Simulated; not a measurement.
# AsBN4, PBE0: a self-consistent calculation at fixed positions

Program: an electronic-structure code (development build), plane waves with its own PAW datasets. The cell is a known structure type with other elements put in, at an estimated volume. It was generated, and needn't be a real material.

## Input

Lengths are in Å, energies in eV and positions fractional. Keys for the starting density, mixing and convergence are left out.

```yaml
crystal:
  lattice:
    - [0.0, 4.476212, 0.0]
    - [4.476212, 0.0, 0.0]
    - [2.238106, 2.238106, -3.430523]
  atoms:
    - { symbol: As, position: [0.0, 0.0, 0.0] }
    - { symbol: B, position: [0.75, 0.25, 0.5] }
    - { symbol: "N", position: [0.391, 0.269, 0.738] }
    - { symbol: "N", position: [0.731, 0.129, 0.262] }
    - { symbol: "N", position: [0.871, 0.993, 0.738] }
    - { symbol: "N", position: [0.007, 0.609, 0.262] }
kpoints:
  mp_grid: { grid: [3, 3, 3], shift: [0, 0, 0] }
magnetization:
  spin_polarized: false
scf:
  occupations: { method: fermi_dirac }
hamiltonian:
  pseudopotentials: { kind: paw }
  xc: pbe0
basis:
  ecutwfc: 420
```

## Result

The hybrid ran on the mesh above. Its free energy and density were then corrected to a 5×5×5 mesh, by adding the change that a PBE run showed between the two meshes.

- Free energy: -6536.8381 eV per cell, -1089.4730 eV per atom (its zero depends on the PAW datasets)
- Valence electrons: 38
- k-points at the start of the run: 6
- Spin: not polarised

Electrons near each atom are the smooth valence density's integral over a sphere (radii in Å: As 1.40, B 1.15, N 1.02). The spheres may overlap, only waves up to 11 Å⁻¹ are summed, and the values aren't ionic charges.

| Atom | Electrons |
|---|---|
| As 1 | 17.96 |
| B 2 | 4.92 |
| N 3 | 5.21 |
| N 4 | 5.21 |
| N 5 | 5.21 |
| N 6 | 5.21 |

Long-wave Fourier components of the smooth valence density, as its integral over the cell times exp(-iG·r), in electrons:

| h k l | d, Å | Re | Im |
|---|---|---|---|
| 0 1 0 | 3.749 | 14.2 | -5.69 |
| 0 1 1 | 3.749 | 14.2 | 5.69 |
| 1 0 0 | 3.749 | 14.2 | 5.69 |
| 1 0 1 | 3.749 | 14.2 | -5.69 |
| 0 0 1 | 3.430 | 7.99 | 0.00 |
| 1 1 1 | 3.165 | 8.24 | 0.00 |
| 1 -1 0 | 3.165 | 8.24 | 0.00 |
| 1 1 0 | 2.326 | 9.19 | 8.03 |
| 1 1 2 | 2.326 | 9.19 | -8.03 |
| 1 -1 1 | 2.326 | 9.19 | 8.03 |
| 1 -1 -1 | 2.326 | 9.19 | -8.03 |
| 0 2 1 | 2.238 | 2.99 | 0.00 |
| 2 0 1 | 2.238 | 2.99 | 0.00 |
| 0 1 2 | 2.037 | 5.46 | 1.30 |

This state isn't known to be the ground state.
